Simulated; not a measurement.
# GeRbI3, r2SCAN: a self-consistent calculation at fixed positions

Program: an electronic-structure code (development build), plane waves with its own PAW datasets. The cell is a slab in vacuum. It was generated, and needn't be a real material.

## Input

Lengths are in Å, energies in eV and positions fractional. Keys for the starting density, mixing and convergence are left out.

```yaml
crystal:
  lattice:
    - [5.807002, 0.0, 0.0]
    - [-0.084687, 5.812764, 0.0]
    - [0.0, 0.0, 20.28151292]
  atoms:
    - { symbol: Ge, position: [0.998628, 0.012514, 0.41910089] }
    - { symbol: Rb, position: [0.559852, 0.485821, 0.58089912] }
    - { symbol: I, position: [0.507016, 0.069093, 0.43543151] }
    - { symbol: I, position: [0.922158, 0.533836, 0.42992576] }
    - { symbol: I, position: [0.003413, 0.009898, 0.55508344] }
kpoints:
  mp_grid: { grid: [3, 3, 1], shift: [0.0, 0.5, 0.0] }
magnetization:
  spin_polarized: false
scf:
  occupations: { method: methfessel_paxton, width: 0.0561 }
  lower_state_search: "off"
hamiltonian:
  pseudopotentials: { kind: paw }
  xc: r2scan
efield:
  axis: 3
  dipole_correction: true
basis:
  ecutwfc: 500
```

## Result

- Free energy: -30168.1362 eV per cell, -6033.6272 eV per atom (its zero depends on the PAW datasets)
- Energy extrapolated to zero smearing: -30168.1362 eV per cell
- Valence electrons: 74
- k-points at the start of the run: 5
- Spin: not polarised

Electrons near each atom are the smooth valence density's integral over a sphere (radii in Å: Ge 1.40, Rb 1.40, I 1.40). The spheres may overlap, only waves up to 11 Å⁻¹ are summed, and the values aren't ionic charges.

| Atom | Electrons |
|---|---|
| Ge 1 | 12.50 |
| Rb 2 | 7.43 |
| I 3 | 15.10 |
| I 4 | 15.12 |
| I 5 | 15.11 |

Long-wave Fourier components of the smooth valence density, as the integral over the cell of the density times exp(-iG·r), in electrons:

| h k l | d, Å | Re | Im |
|---|---|---|---|
| 0 0 1 | 20.282 | -66.2 | -10.7 |
| 0 0 2 | 10.141 | 45.4 | 18.3 |
| 0 0 3 | 6.761 | -17.8 | -21.1 |
| 0 1 0 | 5.813 | 18.9 | -5.54 |
| 1 0 0 | 5.806 | 18.7 | 9.81 |
| 0 1 1 | 5.588 | -18.4 | 1.73 |
| 0 1 -1 | 5.588 | -16.5 | 8.30 |
| 1 0 1 | 5.582 | -14.8 | -12.3 |
| 1 0 -1 | 5.582 | -19.0 | -5.01 |
| 0 0 4 | 5.070 | -8.97 | 18.5 |
| 0 1 2 | 5.043 | 15.2 | 1.49 |
| 0 1 -2 | 5.043 | 11.8 | -8.68 |
| 1 0 2 | 5.039 | 8.25 | 11.1 |
| 1 0 -2 | 5.039 | 15.7 | 0.18 |

This state isn't known to be the ground state.
